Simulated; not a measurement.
# Al11Mn4, a composed functional: a self-consistent calculation at fixed positions

Program: an electronic-structure code (development build), plane waves with its own PAW datasets. The cell is strained, with displaced atoms. It was generated, and needn't be a real material.

## Input

Lengths are in Å, energies in eV and positions fractional. Keys for the starting density, mixing and convergence are left out.

```yaml
crystal:
  lattice:
    - [5.142694, -0.013551, 0.049412]
    - [-2.354455, 8.723727, -0.03029]
    - [-0.877827, -0.19326, 5.013781]
  atoms:
    - { symbol: Al, position: [0.721415, 0.348755, 0.163634] }
    - { symbol: Al, position: [0.269394, 0.653383, 0.835215] }
    - { symbol: Al, position: [0.040284, 0.008864, 0.978659] }
    - { symbol: Al, position: [0.896204, 0.120473, 0.47265] }
    - { symbol: Al, position: [0.12951, 0.866801, 0.537492] }
    - { symbol: Mn, position: [0.879222, 0.390017, 0.670369] }
    - { symbol: Mn, position: [0.157872, 0.626792, 0.274791] }
    - { symbol: Al, position: [0.13898, 0.320875, 0.067361] }
    - { symbol: Al, position: [0.821622, 0.692732, 0.944844] }
    - { symbol: Al, position: [0.558059, 0.136471, 0.858424] }
    - { symbol: Al, position: [0.445518, 0.889441, 0.16594] }
    - { symbol: Mn, position: [0.344366, 0.096309, 0.360182] }
    - { symbol: Mn, position: [0.589037, 0.846862, 0.653212] }
    - { symbol: Al, position: [0.32624, 0.380587, 0.572773] }
    - { symbol: Al, position: [0.690917, 0.638008, 0.439696] }
kpoints:
  mp_grid: { grid: [4, 2, 4], shift: [0.0, 0.0, 0.5] }
magnetization:
  spin_polarized: false
scf:
  occupations: { method: fermi_dirac }
  lower_state_search: "off"
hamiltonian:
  pseudopotentials: { kind: paw }
  xc: { exchange: r2scan, correlation: pbe }
basis:
  ecutwfc: 500
```

## Result

- Free energy: -21556.4898 eV per cell, -1437.0993 eV per atom (its zero depends on the PAW datasets)
- Energy extrapolated to zero smearing: -21556.3940 eV per cell
- Valence electrons: 93
- k-points at the start of the run: 16
- Spin: not polarised

Electrons near each atom are the smooth valence density's integral over a sphere (radii in Å: Al 1.40, Mn 1.40). The spheres may overlap, only waves up to 11 Å⁻¹ are summed, and the values aren't ionic charges.

| Atom | Electrons |
|---|---|
| Al 1 | 2.29 |
| Al 2 | 2.47 |
| Al 3 | 2.32 |
| Al 4 | 2.18 |
| Al 5 | 2.50 |
| Mn 6 | 14.61 |
| Mn 7 | 14.67 |
| Al 8 | 2.29 |
| Al 9 | 2.38 |
| Al 10 | 2.22 |
| Al 11 | 2.43 |
| Mn 12 | 14.92 |
| Mn 13 | 14.90 |
| Al 14 | 2.18 |
| Al 15 | 2.32 |

Long-wave Fourier components of the smooth valence density, as its integral over the cell times exp(-iG·r), in electrons:

| h k l | d, Å | Re | Im |
|---|---|---|---|
| 0 1 0 | 8.711 | 0.19 | 4.80 |
| 0 0 1 | 5.022 | -22.1 | -0.61 |
| 1 0 0 | 4.892 | -0.87 | -6.20 |
| 1 -1 0 | 4.851 | -24.9 | 1.31 |
| 0 1 -1 | 4.427 | -5.22 | 2.68 |
| 0 2 0 | 4.355 | 0.42 | -0.16 |
| 0 1 1 | 4.278 | -3.15 | -1.20 |
| 1 1 0 | 3.850 | -19.8 | -9.80 |
| 1 0 -1 | 3.840 | 33.2 | 2.27 |
| 1 -2 0 | 3.792 | 32.6 | -3.22 |
| 1 -1 -1 | 3.771 | 21.6 | -0.21 |
| 0 2 -1 | 3.357 | 33.7 | 1.35 |
| 1 1 -1 | 3.303 | -7.04 | 12.3 |
| 1 -1 1 | 3.263 | -8.94 | 1.37 |

This state isn't known to be the ground state.
